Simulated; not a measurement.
# CH4, HSE06: a self-consistent calculation at fixed positions

Program: an electronic-structure code (development build), plane waves with its own PAW datasets. The system is an isolated atom, molecule or cluster in a periodic box.

## Input

Lengths are in Å, energies in eV and positions fractional. Keys for the starting density, mixing and convergence are left out.

```yaml
crystal:
  lattice:
    - [10.505496, 0.0, 0.0]
    - [0.0, 10.625581, 0.0]
    - [0.0, 0.0, 10.487154]
  atoms:
    - { symbol: C, position: [0.517304485, 0.501755813, 0.52817055] }
    - { symbol: H, position: [0.533682945, 0.487801464, 0.424618882] }
    - { symbol: H, position: [0.54974463, 0.419087096, 0.575381118] }
    - { symbol: H, position: [0.42387752, 0.524348981, 0.542106736] }
    - { symbol: H, position: [0.57612248, 0.580912904, 0.554803156] }
kpoints:
  mp_grid: { grid: [1, 1, 1], shift: [0, 0, 0] }
magnetization:
  spin_polarized: false
scf:
  occupations: { method: gaussian, width: 0.1739 }
hamiltonian:
  pseudopotentials: { kind: paw }
  xc: hse06
basis:
  ecutwfc: 420
```

## Result

- Free energy: -315.7794 eV per cell, -63.1559 eV per atom (its zero depends on the PAW datasets)
- Valence electrons: 8
- k-points at the start of the run: 1
- Spin: not polarised

Electrons near each atom are the smooth valence density's integral over a sphere (radii in Å: C 1.06, H 0.66). The spheres may overlap, only waves up to 11 Å⁻¹ are summed, and the values aren't ionic charges.

| Atom | Electrons |
|---|---|
| C 1 | 4.70 |
| H 2 | 0.85 |
| H 3 | 0.91 |
| H 4 | 0.97 |
| H 5 | 0.89 |

Long-wave Fourier components of the smooth valence density, as its integral over the cell times exp(-iG·r), in electrons:

| h k l | d, Å | Re | Im |
|---|---|---|---|
| 0 1 0 | 10.626 | -7.45 | 0.11 |
| 1 0 0 | 10.505 | -7.40 | 0.91 |
| 0 0 1 | 10.487 | -7.33 | 1.25 |
| 1 1 0 | 7.471 | 6.89 | -0.87 |
| 1 -1 0 | 7.471 | 6.90 | -0.73 |
| 0 1 1 | 7.464 | 6.81 | -1.25 |
| 0 1 -1 | 7.464 | 6.86 | 0.99 |
| 1 0 1 | 7.422 | 6.64 | -1.94 |
| 1 0 -1 | 7.422 | 6.93 | 0.32 |
| 1 1 1 | 6.085 | -6.21 | 1.82 |
| 1 1 -1 | 6.085 | -6.45 | -0.21 |
| 1 -1 1 | 6.085 | -6.24 | 1.64 |
| 1 -1 -1 | 6.085 | -6.44 | -0.39 |
| 0 2 0 | 5.313 | 6.04 | -0.20 |

This state isn't known to be the ground state.
